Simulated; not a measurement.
# O8Li6V2, r2SCAN: a self-consistent calculation at fixed positions

Program: an electronic-structure code (development build), plane waves with its own PAW datasets. The cell is a slab in vacuum. It was generated, and needn't be a real material.

## Input

Lengths are in Å, energies in eV and positions fractional. Keys for the starting density, mixing and convergence are left out.

```yaml
crystal:
  lattice:
    - [5.420899, 0.0, 0.0]
    - [-0.018395, 4.917223, 0.0]
    - [0.0, 0.0, 19.27066]
  atoms:
    - { symbol: O, position: [0.181339, 0.864001, 0.125893] }
    - { symbol: O, position: [0.8173, 0.361224, 0.289684] }
    - { symbol: O, position: [0.692718, 0.893385, 0.035387] }
    - { symbol: O, position: [0.323879, 0.387396, 0.054487] }
    - { symbol: O, position: [0.683893, 0.897512, 0.218941] }
    - { symbol: O, position: [0.326965, 0.394486, 0.199442] }
    - { symbol: Li, position: [0.848611, 0.979991, 0.126138] }
    - { symbol: Li, position: [0.181245, 0.486543, 0.291072] }
    - { symbol: V, position: [0.834671, 0.004609, 0.29021] }
    - { symbol: V, position: [0.175631, 0.491418, 0.129231] }
    - { symbol: O, position: [0.130573, 0.903092, 0.290118] }
    - { symbol: O, position: [0.86887, 0.400562, 0.130566] }
    - { symbol: Li, position: [0.329346, 0.987157, 0.042199] }
    - { symbol: Li, position: [0.661909, 0.484582, 0.045947] }
    - { symbol: Li, position: [0.328561, 0.980865, 0.210523] }
    - { symbol: Li, position: [0.672993, 0.493093, 0.209814] }
kpoints:
  mp_grid: { grid: [4, 4, 1], shift: [0.5, 0.5, 0.0] }
magnetization:
  spin_polarized: false
scf:
  occupations: { method: fermi_dirac }
  lower_state_search: "off"
hamiltonian:
  pseudopotentials: { kind: paw }
  xc: r2scan
basis:
  ecutwfc: 500
```

## Result

- Free energy: -11625.7822 eV per cell, -726.6114 eV per atom (its zero depends on the PAW datasets)
- Energy extrapolated to zero smearing: -11625.6112 eV per cell
- Valence electrons: 92
- k-points at the start of the run: 8
- Spin: not polarised

Electrons near each atom are the smooth valence density's integral over a sphere (radii in Å: O 0.95, Li 1.40, V 1.40). The spheres may overlap, only waves up to 11 Å⁻¹ are summed, and the values aren't ionic charges.

| Atom | Electrons |
|---|---|
| O 1 | 5.73 |
| O 2 | 5.69 |
| O 3 | 5.45 |
| O 4 | 5.71 |
| O 5 | 5.76 |
| O 6 | 5.83 |
| Li 7 | 3.48 |
| Li 8 | 2.95 |
| V 9 | 14.03 |
| V 10 | 14.61 |
| O 11 | 5.75 |
| O 12 | 5.76 |
| Li 13 | 3.23 |
| Li 14 | 3.18 |
| Li 15 | 3.68 |
| Li 16 | 3.89 |

Long-wave Fourier components of the smooth valence density, as its integral over the cell times exp(-iG·r), in electrons:

| h k l | d, Å | Re | Im |
|---|---|---|---|
| 0 0 1 | 19.271 | 34.0 | -68.9 |
| 0 0 2 | 9.635 | -25.0 | -31.6 |
| 0 0 3 | 6.424 | -2.17 | 1.29 |
| 1 0 0 | 5.421 | 11.1 | -0.05 |
| 1 0 1 | 5.218 | -1.50 | -20.5 |
| 1 0 -1 | 5.218 | -4.51 | 4.21 |
| 0 1 0 | 4.917 | 0.40 | -0.97 |
| 0 0 4 | 4.818 | 3.72 | -18.8 |
| 0 1 1 | 4.765 | -9.83 | -1.33 |
| 0 1 -1 | 4.765 | -7.00 | 2.44 |
| 1 0 2 | 4.724 | -24.8 | -5.65 |
| 1 0 -2 | 4.724 | 2.98 | -7.45 |
| 0 1 2 | 4.380 | -6.77 | 16.0 |
| 0 1 -2 | 4.380 | -6.65 | -13.1 |

This state isn't known to be the ground state.
